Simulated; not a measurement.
# IrNa2, a composed functional: a self-consistent calculation at fixed positions

Program: an electronic-structure code (development build), plane waves with its own PAW datasets. The cell is a known structure type with other elements put in, at an estimated volume. It was generated, and needn't be a real material.

## Input

Lengths are in Å, energies in eV and positions fractional. Keys for the starting density, mixing and convergence are left out.

```yaml
crystal:
  lattice:
    - [0.0, 2.90369746, 2.90369746]
    - [2.90369746, 0.0, 2.90369746]
    - [2.90369746, 2.90369746, 0.0]
  atoms:
    - { symbol: Ir, position: [0.0, 0.0, 0.0] }
    - { symbol: Na, position: [0.25, 0.25, 0.25] }
    - { symbol: Na, position: [0.75, 0.75, 0.75] }
kpoints:
  mp_grid: { grid: [5, 5, 5], shift: [0.0, 0.0, 0.0] }
magnetization:
  spin_polarized: false
scf:
  occupations: { method: fermi_dirac }
  lower_state_search: "off"
hamiltonian:
  pseudopotentials: { kind: paw }
  xc: { exchange: r2scan, correlation: pbesol }
basis:
  ecutwfc: 500
```

## Result

- Free energy: -14937.6454 eV per cell, -4979.2151 eV per atom (its zero depends on the PAW datasets)
- Energy extrapolated to zero smearing: -14937.5608 eV per cell
- Valence electrons: 35
- k-points at the start of the run: 10
- Spin: not polarised

Electrons near each atom are the smooth valence density's integral over a sphere (radii in Å: Ir 1.40, Na 1.40). The spheres may overlap, only waves up to 11 Å⁻¹ are summed, and the values aren't ionic charges.

| Atom | Electrons |
|---|---|
| Ir 1 | 16.14 |
| Na 2 | 8.94 |
| Na 3 | 8.94 |

Long-wave Fourier components of the smooth valence density, as its integral over the cell times exp(-iG·r), in electrons:

| h k l | d, Å | Re | Im |
|---|---|---|---|
| 0 0 1 | 3.353 | 11.2 | 0.00 |
| 0 1 0 | 3.353 | 11.2 | 0.00 |
| 1 0 0 | 3.353 | 11.2 | 0.00 |
| 1 1 1 | 3.353 | 11.2 | 0.00 |
| 0 1 1 | 2.904 | -3.31 | 0.00 |
| 1 0 1 | 2.904 | -3.31 | 0.00 |
| 1 1 0 | 2.904 | -3.31 | 0.00 |
| 0 1 -1 | 2.053 | 16.9 | 0.00 |
| 1 0 -1 | 2.053 | 16.9 | 0.00 |
| 1 1 2 | 2.053 | 16.9 | 0.00 |
| 1 -1 0 | 2.053 | 16.9 | 0.00 |
| 1 2 1 | 2.053 | 16.9 | 0.00 |
| 2 1 1 | 2.053 | 16.9 | 0.00 |
| 0 1 2 | 1.751 | 4.36 | 0.00 |

This state isn't known to be the ground state.
